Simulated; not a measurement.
# HfNi, PBE +U with spin-orbit coupling: a self-consistent calculation at fixed positions

Program: an electronic-structure code (development build), plane waves with its own PAW datasets. The cell is a crystal's, with a point defect. It was generated, and needn't be a real material.

## Input

Lengths are in Å, energies in eV and positions fractional. Keys for the starting density, mixing and convergence are left out.

```yaml
crystal:
  lattice:
    - [3.150147, -0.00671, -0.001139]
    - [-0.00671, 3.149469, -0.000468]
    - [-0.001139, -0.000468, 3.142169]
  atoms:
    - { symbol: Hf, position: [0.997247, 0.997482, 0.002984] }
    - { symbol: Ni, position: [0.496799, 0.500661, 0.508944], spin: 2, spin_axis: [0.3824, -0.18912, -0.90444] }
kpoints:
  mp_grid: { grid: [6, 6, 6], shift: [0.5, 0.5, 0.0] }
magnetization:
  noncollinear: true
  spin_orbit: true
scf:
  occupations: { method: methfessel_paxton, width: 0.012 }
hamiltonian:
  pseudopotentials: { kind: paw_fr }
  xc: pbe
  hubbard:
    projectors: all-electron-ortho-atomic
    sites: [{ species: Ni, l: d, u_eff: 6.48 }]
basis:
  ecutwfc: 420
```

## Result

- Free energy: -21577.8308 eV per cell, -10788.9154 eV per atom (its zero depends on the PAW datasets)
- Energy extrapolated to zero smearing: -21577.8308 eV per cell
- Valence electrons: 44
- k-points at the start of the run: 216
- Spin: spinor wavefunctions
- Total spin moment of the cell: about (0.7, 0.6, -0.5) μB

Electrons near each atom are the smooth valence density's integral over a sphere (radii in Å: Hf 1.40, Ni 1.38). The spheres may overlap, only waves up to 11 Å⁻¹ are summed, and the values aren't ionic charges. The spin moments are the program's own, under a smooth weight round each atom that overlaps its neighbours', so an atom can show some of a neighbour's spin and they needn't add up to the total.

| Atom | Electrons | Spin moment (x, y, z), μB |
|---|---|---|
| Hf 1 | 24.14 | 0.09, 0.08, -0.06 |
| Ni 2 | 17.92 | 0.48, 0.44, -0.40 |

Eigenvalues of the Hubbard occupation matrices (spin and orbital together):

- Ni 2 3d: 0.14 0.92 0.94 0.94 0.94 0.95 0.95 0.95 0.98 0.99

Long-wave Fourier components of the smooth valence density, as the integral over the cell of the density times exp(-iG·r), in electrons:

| h k l | d, Å | Re | Im |
|---|---|---|---|
| 1 0 0 | 3.150 | 3.99 | 0.03 |
| 0 1 0 | 3.149 | 3.98 | 0.34 |
| 0 0 1 | 3.142 | 3.99 | 0.45 |
| 1 -1 0 | 2.232 | 25.0 | 0.30 |
| 1 0 -1 | 2.225 | 24.9 | 1.36 |
| 0 1 -1 | 2.225 | 24.9 | 1.06 |
| 0 1 1 | 2.224 | 24.9 | -0.73 |
| 1 0 1 | 2.224 | 24.9 | -0.43 |
| 1 1 0 | 2.223 | 24.9 | 0.63 |
| 1 -1 -1 | 1.820 | 1.22 | -0.55 |
| 1 -1 1 | 1.819 | 1.19 | 0.12 |
| 1 1 -1 | 1.815 | 1.16 | -0.13 |
| 1 1 1 | 1.814 | 1.17 | 0.54 |
| 2 0 0 | 1.575 | 16.9 | 0.63 |

A later search on this cell and these settings reached a lower state, so the state above isn't the ground state.
